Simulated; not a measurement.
# LiAl2N6Br, HSE06: a self-consistent calculation at fixed positions

Program: an electronic-structure code (development build), plane waves with its own PAW datasets. The cell is a known structure type with other elements put in, at an estimated volume. It was generated, and needn't be a real material.

## Input

Lengths are in Å, energies in eV and positions fractional. Keys for the starting density, mixing and convergence are left out.

```yaml
crystal:
  lattice:
    - [5.218959, 0.0, 0.0]
    - [-2.609479, 4.519754, 0.0]
    - [0.0, 0.0, 7.323578]
  atoms:
    - { symbol: Li, position: [0.0, 0.0, 0.0] }
    - { symbol: Al, position: [0.3333, 0.6667, 0.0] }
    - { symbol: Al, position: [0.6667, 0.3333, 0.0] }
    - { symbol: "N", position: [0.0, 0.63615, 0.1334] }
    - { symbol: "N", position: [0.36385, 0.36385, 0.1334] }
    - { symbol: "N", position: [0.63615, 0.0, 0.1334] }
    - { symbol: "N", position: [0.36385, 0.0, 0.8666] }
    - { symbol: "N", position: [0.63615, 0.63615, 0.8666] }
    - { symbol: "N", position: [0.0, 0.36385, 0.8666] }
    - { symbol: Br, position: [0.0, 0.0, 0.5] }
kpoints:
  mp_grid: { grid: [2, 2, 2], shift: [0, 0, 0] }
magnetization:
  spin_polarized: false
scf:
  occupations: { method: fermi_dirac }
hamiltonian:
  pseudopotentials: { kind: paw }
  xc: hse06
basis:
  ecutwfc: 420
```

## Result

The hybrid ran on the mesh above. Its free energy and density were then corrected to a 4×4×3 mesh, by adding the change that a PBE run showed between the two meshes.

- Free energy: -6349.4725 eV per cell, -634.9472 eV per atom (its zero depends on the PAW datasets)
- Valence electrons: 46
- k-points at the start of the run: 6
- Spin: not polarised

Electrons near each atom are the smooth valence density's integral over a sphere (radii in Å: Li 1.40, Al 1.40, N 1.02, Br 1.40). The spheres may overlap, only waves up to 11 Å⁻¹ are summed, and the values aren't ionic charges.

| Atom | Electrons |
|---|---|
| Li 1 | 3.40 |
| Al 2 | 3.86 |
| Al 3 | 3.86 |
| N 4 | 4.49 |
| N 5 | 4.49 |
| N 6 | 4.49 |
| N 7 | 4.49 |
| N 8 | 4.49 |
| N 9 | 4.49 |
| Br 10 | 5.76 |

Long-wave Fourier components of the smooth valence density, as its integral over the cell times exp(-iG·r), in electrons:

| h k l | d, Å | Re | Im |
|---|---|---|---|
| 0 0 1 | 7.324 | 19.7 | 0.00 |
| 0 1 0 | 4.520 | 2.92 | 0.00 |
| 1 0 0 | 4.520 | 2.92 | 0.00 |
| 1 -1 0 | 4.520 | 2.92 | 0.00 |
| 0 1 1 | 3.846 | -4.56 | 0.00 |
| 0 1 -1 | 3.846 | -4.56 | 0.00 |
| 1 0 1 | 3.846 | -4.56 | 0.00 |
| 1 0 -1 | 3.846 | -4.56 | 0.00 |
| 1 -1 1 | 3.846 | -4.56 | 0.00 |
| 1 -1 -1 | 3.846 | -4.56 | 0.00 |
| 0 0 2 | 3.662 | 5.64 | 0.00 |
| 0 1 2 | 2.845 | 4.15 | 0.00 |
| 0 1 -2 | 2.845 | 4.14 | 0.00 |
| 1 0 2 | 2.845 | 4.15 | 0.00 |

This state isn't known to be the ground state.
